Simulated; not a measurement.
# BaPdO3, PBEsol: a self-consistent calculation at fixed positions

Program: an electronic-structure code (development build), plane waves with its own PAW datasets. The cell is a known structure type with other elements put in, at an estimated volume. It was generated, and needn't be a real material.

## Input

Lengths are in Å, energies in eV and positions fractional. Keys for the starting density, mixing and convergence are left out.

```yaml
crystal:
  lattice:
    - [4.06016824, 0.0, 0.0]
    - [0.0, 4.06016824, 0.0]
    - [0.0, 0.0, 4.06016824]
  atoms:
    - { symbol: Ba, position: [0.5, 0.5, 0.5] }
    - { symbol: Pd, position: [0.0, 0.0, 0.0] }
    - { symbol: O, position: [0.0, 0.5, 0.0] }
    - { symbol: O, position: [0.5, 0.0, 0.0] }
    - { symbol: O, position: [0.0, 0.0, 0.5] }
kpoints:
  mp_grid: { grid: [5, 5, 5], shift: [0.5, 0.5, 0.5] }
magnetization:
  spin_polarized: false
scf:
  occupations: { method: fermi_dirac }
  lower_state_search: "off"
hamiltonian:
  pseudopotentials: { kind: paw }
  xc: pbesol
basis:
  ecutwfc: 420
```

## Result

- Free energy: -14451.1151 eV per cell, -2890.2230 eV per atom (its zero depends on the PAW datasets)
- Energy extrapolated to zero smearing: -14451.0372 eV per cell
- Valence electrons: 46
- k-points at the start of the run: 10
- Spin: not polarised

Electrons near each atom are the smooth valence density's integral over a sphere (radii in Å: Ba 1.40, Pd 1.40, O 0.95). The spheres may overlap, only waves up to 11 Å⁻¹ are summed, and the values aren't ionic charges.

| Atom | Electrons |
|---|---|
| Ba 1 | 7.40 |
| Pd 2 | 17.69 |
| O 3 | 5.59 |
| O 4 | 5.59 |
| O 5 | 5.59 |

Long-wave Fourier components of the smooth valence density, as its integral over the cell times exp(-iG·r), in electrons:

| h k l | d, Å | Re | Im |
|---|---|---|---|
| 0 0 1 | 4.060 | 13.5 | 0.00 |
| 0 1 0 | 4.060 | 13.5 | 0.00 |
| 1 0 0 | 4.060 | 13.5 | 0.00 |
| 0 1 1 | 2.871 | 9.80 | 0.00 |
| 0 1 -1 | 2.871 | 9.80 | 0.00 |
| 1 0 1 | 2.871 | 9.80 | 0.00 |
| 1 0 -1 | 2.871 | 9.80 | 0.00 |
| 1 1 0 | 2.871 | 9.80 | 0.00 |
| 1 -1 0 | 2.871 | 9.80 | 0.00 |
| 1 1 1 | 2.344 | -3.64 | 0.00 |
| 1 1 -1 | 2.344 | -3.64 | 0.00 |
| 1 -1 1 | 2.344 | -3.64 | 0.00 |
| 1 -1 -1 | 2.344 | -3.64 | 0.00 |
| 0 0 2 | 2.030 | 17.6 | 0.00 |

This state isn't known to be the ground state.
